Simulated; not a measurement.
# InNSc3, PBE: a self-consistent calculation at fixed positions

Program: an electronic-structure code (development build), plane waves with its own PAW datasets. The cell matches entry 1533894 of the Crystallography Open Database, at 1.044 times its volume per atom.

## Input

Lengths are in Å, energies in eV and positions fractional. Keys for the starting density, mixing and convergence are left out.

```yaml
crystal:
  lattice:
    - [4.512107, 0.0, 0.0]
    - [0.0, 4.512107, 0.0]
    - [0.0, 0.0, 4.512107]
  atoms:
    - { symbol: In, position: [0.0, 0.0, 0.0] }
    - { symbol: "N", position: [0.5, 0.5, 0.5] }
    - { symbol: Sc, position: [0.5, 0.5, 0.0] }
    - { symbol: Sc, position: [0.0, 0.5, 0.5] }
    - { symbol: Sc, position: [0.5, 0.0, 0.5] }
kpoints:
  mp_grid: { grid: [4, 4, 4], shift: [0.0, 0.0, 0.0] }
magnetization:
  spin_polarized: false
scf:
  occupations: { method: fermi_dirac }
  lower_state_search: "off"
hamiltonian:
  pseudopotentials: { kind: paw }
  xc: pbe
basis:
  ecutwfc: 420
```

## Result

- Free energy: -12394.9095 eV per cell, -2478.9819 eV per atom (its zero depends on the PAW datasets)
- Energy extrapolated to zero smearing: -12394.8665 eV per cell
- Valence electrons: 51
- k-points at the start of the run: 10
- Spin: not polarised

Electrons near each atom are the smooth valence density's integral over a sphere (radii in Å: In 1.40, N 1.02, Sc 1.40). The spheres may overlap, only waves up to 11 Å⁻¹ are summed, and the values aren't ionic charges.

| Atom | Electrons |
|---|---|
| In 1 | 11.62 |
| N 2 | 4.87 |
| Sc 3 | 9.65 |
| Sc 4 | 9.65 |
| Sc 5 | 9.65 |

Long-wave Fourier components of the smooth valence density, as its integral over the cell times exp(-iG·r), in electrons:

| h k l | d, Å | Re | Im |
|---|---|---|---|
| 0 0 1 | 4.512 | -2.54 | 0.00 |
| 0 1 0 | 4.512 | -2.54 | 0.00 |
| 1 0 0 | 4.512 | -2.54 | 0.00 |
| 0 1 1 | 3.191 | 4.98 | 0.00 |
| 0 1 -1 | 3.191 | 4.98 | 0.00 |
| 1 0 1 | 3.191 | 4.98 | 0.00 |
| 1 0 -1 | 3.191 | 4.98 | 0.00 |
| 1 1 0 | 3.191 | 4.98 | 0.00 |
| 1 -1 0 | 3.191 | 4.98 | 0.00 |
| 1 1 1 | 2.605 | 20.1 | 0.00 |
| 1 1 -1 | 2.605 | 20.1 | 0.00 |
| 1 -1 1 | 2.605 | 20.1 | 0.00 |
| 1 -1 -1 | 2.605 | 20.1 | 0.00 |
| 0 0 2 | 2.256 | 22.4 | 0.00 |

This state isn't known to be the ground state.
